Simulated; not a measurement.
# Li2GeAuBr, PBE with spin-orbit coupling: a self-consistent calculation at fixed positions

Program: an electronic-structure code (development build), plane waves with its own PAW datasets. The cell is a crystal's, with a point defect. It was generated, and needn't be a real material.

## Input

Lengths are in Å, energies in eV and positions fractional. Keys for the starting density, mixing and convergence are left out.

```yaml
crystal:
  lattice:
    - [0.049194, 3.634339, 3.615976]
    - [3.637632, 0.026312, 3.638858]
    - [3.63843, 3.658018, 0.025515]
  atoms:
    - { symbol: Li, position: [0.25521, 0.236553, 0.254091] }
    - { symbol: Li, position: [0.495145, 0.491128, 0.509219] }
    - { symbol: Ge, position: [0.995025, 0.01198, 0.999] }
    - { symbol: Au, position: [0.746132, 0.75763, 0.755129] }
    - { symbol: Br, position: [0.332418, 0.124233, 0.890323] }
kpoints:
  mp_grid: { grid: [4, 4, 4], shift: [0.5, 0.5, 0.0] }
magnetization:
  noncollinear: true
  spin_orbit: true
scf:
  occupations: { method: gaussian, width: 0.1164 }
hamiltonian:
  pseudopotentials: { kind: paw_fr }
  xc: pbe
basis:
  ecutwfc: 420
```

## Result

- Free energy: -20667.3209 eV per cell, -4133.4642 eV per atom (its zero depends on the PAW datasets)
- Energy extrapolated to zero smearing: -20667.3181 eV per cell
- Valence electrons: 46
- k-points at the start of the run: 32
- Spin: spinor wavefunctions, with every site's spin moment under 0.01 μB

Electrons near each atom are the smooth valence density's integral over a sphere (radii in Å: Li 1.40, Ge 1.40, Au 1.40, Br 1.40). The spheres may overlap, only waves up to 11 Å⁻¹ are summed, and the values aren't ionic charges.

| Atom | Electrons |
|---|---|
| Li 1 | 3.07 |
| Li 2 | 2.93 |
| Ge 3 | 13.61 |
| Au 4 | 18.21 |
| Br 5 | 7.71 |

Long-wave Fourier components of the smooth valence density, as its integral over the cell times exp(-iG·r), in electrons:

| h k l | d, Å | Re | Im |
|---|---|---|---|
| 1 1 1 | 4.219 | 5.81 | -16.5 |
| 0 0 1 | 4.180 | 12.9 | 15.5 |
| 0 1 0 | 4.179 | 13.0 | 8.46 |
| 1 0 0 | 4.143 | 6.64 | 9.10 |
| 1 0 1 | 3.633 | -2.27 | -3.12 |
| 1 1 0 | 3.614 | -6.34 | -0.92 |
| 0 1 1 | 3.613 | 0.83 | -0.22 |
| 1 1 2 | 2.580 | 22.2 | -3.25 |
| 1 2 1 | 2.572 | 19.9 | -1.99 |
| 2 1 1 | 2.563 | 21.2 | 1.79 |
| 0 1 -1 | 2.562 | 22.2 | -2.51 |
| 1 -1 0 | 2.544 | 22.5 | -0.54 |
| 1 0 -1 | 2.538 | 19.9 | 0.23 |
| 2 1 2 | 2.200 | 5.59 | 7.07 |

This state isn't known to be the ground state.
